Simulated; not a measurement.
# ClGaSn2Li2, a composed functional: a self-consistent calculation at fixed positions

Program: an electronic-structure code (development build), plane waves with its own PAW datasets. The cell is a crystal's, with a point defect. It was generated, and needn't be a real material.

## Input

Lengths are in Å, energies in eV and positions fractional. Keys for the starting density, mixing and convergence are left out.

```yaml
crystal:
  lattice:
    - [4.6131, -0.01613, 0.02302]
    - [-2.320519, 4.022196, -0.007257]
    - [0.0374, 0.007978, 7.553236]
  atoms:
    - { symbol: Cl, position: [0.354584, 0.660854, 0.039033] }
    - { symbol: Ga, position: [0.75333, 0.358089, 0.534307] }
    - { symbol: Sn, position: [0.363274, 0.647438, 0.459456] }
    - { symbol: Sn, position: [0.617908, 0.298872, 0.951309] }
    - { symbol: Li, position: [0.99368, 0.996229, 0.242168] }
    - { symbol: Li, position: [0.926113, 0.947482, 0.765904] }
kpoints:
  mp_grid: { grid: [5, 5, 3], shift: [0.0, 0.5, 0.5] }
magnetization:
  spin_polarized: false
scf:
  occupations: { method: cold, width: 0.0721 }
  lower_state_search: "off"
hamiltonian:
  pseudopotentials: { kind: paw }
  xc:
    exchange: { pbe: { weight: 1.0, kappa: 0.823, mu: 0.1043 } }
    correlation: pbe
basis:
  ecutwfc: 420
```

## Result

- Free energy: -17031.7852 eV per cell, -2838.6309 eV per atom (its zero depends on the PAW datasets)
- Energy extrapolated to zero smearing: -17031.7852 eV per cell
- Valence electrons: 54
- k-points at the start of the run: 38
- Spin: not polarised

Electrons near each atom are the smooth valence density's integral over a sphere (radii in Å: Cl 1.28, Ga 1.40, Sn 1.40, Li 1.40). The spheres may overlap, only waves up to 11 Å⁻¹ are summed, and the values aren't ionic charges.

| Atom | Electrons |
|---|---|
| Cl 1 | 6.19 |
| Ga 2 | 11.93 |
| Sn 3 | 12.26 |
| Sn 4 | 12.17 |
| Li 5 | 2.40 |
| Li 6 | 2.49 |

Long-wave Fourier components of the smooth valence density, as its integral over the cell times exp(-iG·r), in electrons:

| h k l | d, Å | Re | Im |
|---|---|---|---|
| 0 0 1 | 7.553 | -5.61 | 1.72 |
| 0 1 0 | 4.014 | -14.1 | -4.90 |
| 1 -1 0 | 4.012 | -12.1 | -0.90 |
| 1 0 0 | 3.988 | -12.6 | 6.81 |
| 0 0 2 | 3.776 | 25.4 | 4.13 |
| 1 -1 1 | 3.554 | 11.5 | -9.03 |
| 0 1 1 | 3.548 | 13.3 | -4.87 |
| 0 1 -1 | 3.541 | 0.41 | -4.21 |
| 1 0 1 | 3.541 | -10.4 | -0.08 |
| 1 -1 -1 | 3.532 | -2.17 | -4.98 |
| 1 0 -1 | 3.512 | 4.27 | -0.06 |
| 1 -1 2 | 2.760 | -15.1 | -0.78 |
| 1 0 2 | 2.755 | -11.2 | -0.57 |
| 0 1 2 | 2.753 | -15.9 | -5.35 |

This state isn't known to be the ground state.
